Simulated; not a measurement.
# AgI, PBE: a self-consistent calculation at fixed positions

Program: an electronic-structure code (development build), plane waves with its own PAW datasets. The cell is a known structure type with other elements put in, at an estimated volume. It was generated, and needn't be a real material.

## Input

Lengths are in Å, energies in eV and positions fractional. Keys for the starting density, mixing and convergence are left out.

```yaml
crystal:
  lattice:
    - [0.0, 3.120794, 3.120794]
    - [3.120794, 0.0, 3.120794]
    - [3.120794, 3.120794, 0.0]
  atoms:
    - { symbol: Ag, position: [0.5, 0.5, 0.5] }
    - { symbol: I, position: [0.0, 0.0, 0.0] }
kpoints:
  mp_grid: { grid: [5, 5, 5], shift: [0.0, 0.0, 0.0] }
magnetization:
  spin_polarized: false
scf:
  occupations: { method: fermi_dirac }
  lower_state_search: "off"
hamiltonian:
  pseudopotentials: { kind: paw }
  xc: pbe
basis:
  ecutwfc: 420
```

## Result

- Free energy: -15103.8017 eV per cell, -7551.9009 eV per atom (its zero depends on the PAW datasets)
- Energy extrapolated to zero smearing: -15103.8013 eV per cell
- Valence electrons: 36
- k-points at the start of the run: 10
- Spin: not polarised

Electrons near each atom are the smooth valence density's integral over a sphere (radii in Å: Ag 1.40, I 1.40). The spheres may overlap, only waves up to 11 Å⁻¹ are summed, and the values aren't ionic charges.

| Atom | Electrons |
|---|---|
| Ag 1 | 17.82 |
| I 2 | 15.06 |

Long-wave Fourier components of the smooth valence density, as its integral over the cell times exp(-iG·r), in electrons:

| h k l | d, Å | Re | Im |
|---|---|---|---|
| 0 1 0 | 3.604 | -2.52 | 0.00 |
| 1 0 0 | 3.604 | -2.52 | 0.00 |
| 1 1 1 | 3.604 | -2.52 | 0.00 |
| 0 0 1 | 3.604 | -2.52 | 0.00 |
| 0 1 1 | 3.121 | 23.4 | 0.00 |
| 1 0 1 | 3.121 | 23.4 | 0.00 |
| 1 1 0 | 3.121 | 23.4 | 0.00 |
| 1 2 1 | 2.207 | 16.9 | 0.00 |
| 2 1 1 | 2.207 | 16.9 | 0.00 |
| 0 1 -1 | 2.207 | 16.9 | 0.00 |
| 1 0 -1 | 2.207 | 16.9 | 0.00 |
| 1 1 2 | 2.207 | 16.9 | 0.00 |
| 1 -1 0 | 2.207 | 16.9 | 0.00 |
| 0 1 2 | 1.882 | -1.80 | 0.00 |

This state isn't known to be the ground state.
